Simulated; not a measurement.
# PrMn2H4, PBE: a self-consistent calculation at fixed positions

Program: an electronic-structure code (development build), plane waves with its own PAW datasets. The cell is a known structure type with other elements put in, then strained and with its atoms displaced. It was generated, and needn't be a real material.

## Input

Lengths are in Å, energies in eV and positions fractional. Keys for the starting density, mixing and convergence are left out.

```yaml
crystal:
  lattice:
    - [0.0245, 3.656363, 0.002829]
    - [3.606305, 0.0245, 0.011253]
    - [1.796455, 1.835668, -6.224011]
  atoms:
    - { symbol: Pr, position: [0.040783, 0.999045, 0.009535], spin: 2.94 }
    - { symbol: Mn, position: [0.416054, 0.322235, 0.287729], spin: 0.05 }
    - { symbol: Mn, position: [0.674069, 0.674253, 0.687424], spin: 0.05 }
    - { symbol: H, position: [0.123244, 0.139115, 0.704751] }
    - { symbol: H, position: [0.867295, 0.829385, 0.303053] }
    - { symbol: H, position: [0.51973, 0.967746, 0.012334] }
    - { symbol: H, position: [0.028003, 0.478652, 0.006284] }
kpoints:
  mp_grid: { grid: [5, 5, 3], shift: [0.0, 0.5, 0.5] }
magnetization:
  spin_polarized: true
scf:
  occupations: { method: fermi_dirac }
hamiltonian:
  pseudopotentials: { kind: paw }
  xc: pbe
basis:
  ecutwfc: 420
```

## Result

- Free energy: -14789.9155 eV per cell, -2112.8451 eV per atom (its zero depends on the PAW datasets)
- Valence electrons: 47
- Spin: collinear
- Total spin moment of the cell: about -8.4 μB

Electrons near each atom are the smooth valence density's integral over a sphere (radii in Å: Pr 1.40, Mn 1.40, H 0.66). The spheres may overlap, only waves up to 11 Å⁻¹ are summed, and the values aren't ionic charges. The spin moments are the program's own, from other spheres that don't overlap.

| Atom | Electrons | Spin moment, μB |
|---|---|---|
| Pr 1 | 11.15 | 0.31 |
| Mn 2 | 13.82 | -3.96 |
| Mn 3 | 13.72 | -4.01 |
| H 4 | 0.64 | -0.01 |
| H 5 | 0.67 | -0.01 |
| H 6 | 0.79 | -0.01 |
| H 7 | 0.81 | 0.00 |

Long-wave Fourier components of the smooth valence density, as its integral over the cell times exp(-iG·r), in electrons:

| h k l | d, Å | Re | Im |
|---|---|---|---|
| 0 0 1 | 6.231 | 3.48 | -1.39 |
| 1 0 0 | 3.510 | -7.14 | 2.58 |
| 1 0 1 | 3.507 | -3.20 | 0.03 |
| 0 1 0 | 3.470 | -2.38 | 0.06 |
| 0 1 1 | 3.458 | -8.10 | -1.69 |
| 0 0 2 | 3.115 | -10.7 | -3.49 |
| 1 0 -1 | 2.747 | 20.0 | -7.29 |
| 1 0 2 | 2.743 | 22.2 | -4.16 |
| 0 1 -1 | 2.731 | 22.7 | -1.06 |
| 0 1 2 | 2.715 | 20.4 | 2.25 |
| 1 1 1 | 2.585 | 22.4 | -4.73 |
| 1 -1 0 | 2.550 | 21.0 | -5.89 |
| 1 1 0 | 2.392 | -3.59 | 0.64 |
| 1 1 2 | 2.383 | -3.12 | -0.67 |

This state isn't known to be the ground state. An open f shell has many self-consistent states, and a run often ends in a higher one.
